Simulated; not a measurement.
# ZrO3H6I, PBE: a self-consistent calculation at fixed positions

Program: an electronic-structure code (development build), plane waves with its own PAW datasets. The system is an isolated atom, molecule or cluster in a periodic box.

## Input

Lengths are in Å, energies in eV and positions fractional. Keys for the starting density, mixing and convergence are left out.

```yaml
crystal:
  lattice:
    - [14.67231, 0.0, 0.0]
    - [0.0, 14.926769, 0.0]
    - [0.0, 0.0, 14.191221]
  atoms:
    - { symbol: Zr, position: [0.48625011, 0.519186759, 0.507798058], spin: 0.4 }
    - { symbol: O, position: [0.469968748, 0.628566934, 0.375066664], spin: 0.4 }
    - { symbol: H, position: [0.520977649, 0.66866075, 0.34691697] }
    - { symbol: H, position: [0.418211761, 0.643278618, 0.334768595] }
    - { symbol: O, position: [0.450683955, 0.367861954, 0.456942043], spin: 0.4 }
    - { symbol: H, position: [0.483089082, 0.339365988, 0.403041024] }
    - { symbol: H, position: [0.402181159, 0.33133925, 0.477249759] }
    - { symbol: O, position: [0.375378253, 0.566034722, 0.63742706], spin: 0.4 }
    - { symbol: H, position: [0.374234933, 0.625026963, 0.665231405] }
    - { symbol: H, position: [0.330067751, 0.530834292, 0.658690984] }
    - { symbol: I, position: [0.669932249, 0.534304137, 0.583837804], spin: 0.4 }
kpoints:
  mp_grid: { grid: [1, 1, 1], shift: [0.0, 0.0, 0.0] }
magnetization:
  spin_polarized: true
scf:
  occupations: { method: gaussian, width: 0.0465 }
hamiltonian:
  pseudopotentials: { kind: paw }
  xc: pbe
basis:
  ecutwfc: 420
total_charge: 1
```

## Result

- Free energy: -13489.0193 eV per cell, -1226.2745 eV per atom (its zero depends on the PAW datasets)
- Energy extrapolated to zero smearing: -13489.0193 eV per cell
- Valence electrons: 52
- k-points at the start of the run: 1
- Spin: collinear
- Total spin moment of the cell: about 2.0 μB

Electrons near each atom are the smooth valence density's integral over a sphere (radii in Å: Zr 1.40, O 0.95, H 0.66, I 1.40). The spheres may overlap, only waves up to 11 Å⁻¹ are summed, and the values aren't ionic charges. The spin moments are the program's own, from other spheres that don't overlap.

| Atom | Electrons | Spin moment, μB |
|---|---|---|
| Zr 1 | 9.87 | 1.02 |
| O 2 | 5.91 | 0.00 |
| H 3 | 0.86 | 0.00 |
| H 4 | 1.02 | 0.00 |
| O 5 | 5.99 | 0.00 |
| H 6 | 0.96 | 0.00 |
| H 7 | 1.10 | 0.00 |
| O 8 | 6.05 | 0.00 |
| H 9 | 1.03 | 0.00 |
| H 10 | 1.23 | 0.00 |
| I 11 | 15.06 | -0.01 |

Long-wave Fourier components of the smooth valence density, as its integral over the cell times exp(-iG·r), in electrons:

| h k l | d, Å | Re | Im |
|---|---|---|---|
| 0 1 0 | 14.927 | -44.4 | 7.95 |
| 1 0 0 | 14.672 | -39.1 | 4.45 |
| 0 0 1 | 14.191 | -42.8 | 7.16 |
| 1 1 0 | 10.464 | 31.1 | -10.9 |
| 1 -1 0 | 10.464 | 34.1 | -0.50 |
| 0 1 1 | 10.285 | 35.0 | -13.4 |
| 0 1 -1 | 10.285 | 38.5 | 4.20 |
| 1 0 1 | 10.200 | 28.0 | -6.04 |
| 1 0 -1 | 10.200 | 37.0 | -3.68 |
| 1 1 1 | 8.422 | -21.0 | 11.4 |
| 1 1 -1 | 8.422 | -29.4 | 5.35 |
| 1 -1 1 | 8.422 | -25.5 | 6.37 |
| 1 -1 -1 | 8.422 | -33.4 | 0.05 |
| 0 2 0 | 7.463 | 26.8 | -14.4 |

This state isn't known to be the ground state.
